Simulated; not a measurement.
# Ba2S6Ti2, a composed functional: a self-consistent calculation at fixed positions

Program: an electronic-structure code (development build), plane waves with its own PAW datasets. The cell matches entry 2310546 of the Crystallography Open Database, at 0.998 times its volume per atom.

## Input

Lengths are in Å, energies in eV and positions fractional. Keys for the starting density, mixing and convergence are left out.

```yaml
crystal:
  lattice:
    - [6.7528547, 0.0, 0.0]
    - [-3.37642735, 5.84814403, 0.0]
    - [0.0, 0.0, 5.77360083]
  atoms:
    - { symbol: Ba, position: [0.6667, 0.3333, 0.25] }
    - { symbol: Ba, position: [0.3334, 0.6667, 0.75] }
    - { symbol: S, position: [0.1667, 0.8333, 0.25] }
    - { symbol: S, position: [0.3334, 0.1667, 0.75] }
    - { symbol: S, position: [0.1667, 0.3334, 0.25] }
    - { symbol: S, position: [0.8333, 0.1667, 0.75] }
    - { symbol: S, position: [0.6666, 0.8333, 0.25] }
    - { symbol: S, position: [0.8333, 0.6666, 0.75] }
    - { symbol: Ti, position: [0.0, 0.0, 0.5] }
    - { symbol: Ti, position: [0.0, 0.0, 0.0] }
kpoints:
  mp_grid: { grid: [3, 3, 3], shift: [0.0, 0.0, 0.5] }
magnetization:
  spin_polarized: false
scf:
  occupations: { method: cold, width: 0.055 }
  lower_state_search: "off"
hamiltonian:
  pseudopotentials: { kind: paw }
  xc: { exchange: r2scan, correlation: pbesol }
basis:
  ecutwfc: 500
```

## Result

- Free energy: -22436.6920 eV per cell, -2243.6692 eV per atom (its zero depends on the PAW datasets)
- Energy extrapolated to zero smearing: -22436.6920 eV per cell
- Valence electrons: 80
- k-points at the start of the run: 8
- Spin: not polarised

Electrons near each atom are the smooth valence density's integral over a sphere (radii in Å: Ba 1.40, S 1.32, Ti 1.40). The spheres may overlap, only waves up to 11 Å⁻¹ are summed, and the values aren't ionic charges.

| Atom | Electrons |
|---|---|
| Ba 1 | 7.29 |
| Ba 2 | 7.29 |
| S 3 | 5.44 |
| S 4 | 5.44 |
| S 5 | 5.44 |
| S 6 | 5.44 |
| S 7 | 5.44 |
| S 8 | 5.44 |
| Ti 9 | 11.06 |
| Ti 10 | 11.06 |

Long-wave Fourier components of the smooth valence density, as its integral over the cell times exp(-iG·r), in electrons:

| h k l | d, Å | Re | Im |
|---|---|---|---|
| 0 1 0 | 5.848 | 18.2 | 0.00 |
| 1 0 0 | 5.848 | 18.2 | 0.00 |
| 1 -1 0 | 5.848 | 18.2 | 0.00 |
| 0 1 1 | 4.109 | -2.29 | 0.00 |
| 0 1 -1 | 4.109 | 2.29 | 0.00 |
| 1 0 1 | 4.109 | 2.29 | 0.00 |
| 1 0 -1 | 4.109 | -2.29 | 0.00 |
| 1 -1 1 | 4.109 | -2.29 | 0.00 |
| 1 -1 -1 | 4.109 | 2.29 | 0.00 |
| 1 1 0 | 3.376 | 17.3 | 0.00 |
| 1 -2 0 | 3.376 | 17.3 | 0.00 |
| 2 -1 0 | 3.376 | 17.3 | -0.01 |
| 0 2 0 | 2.924 | 3.20 | 0.00 |
| 2 0 0 | 2.924 | 3.20 | 0.00 |

This state isn't known to be the ground state.
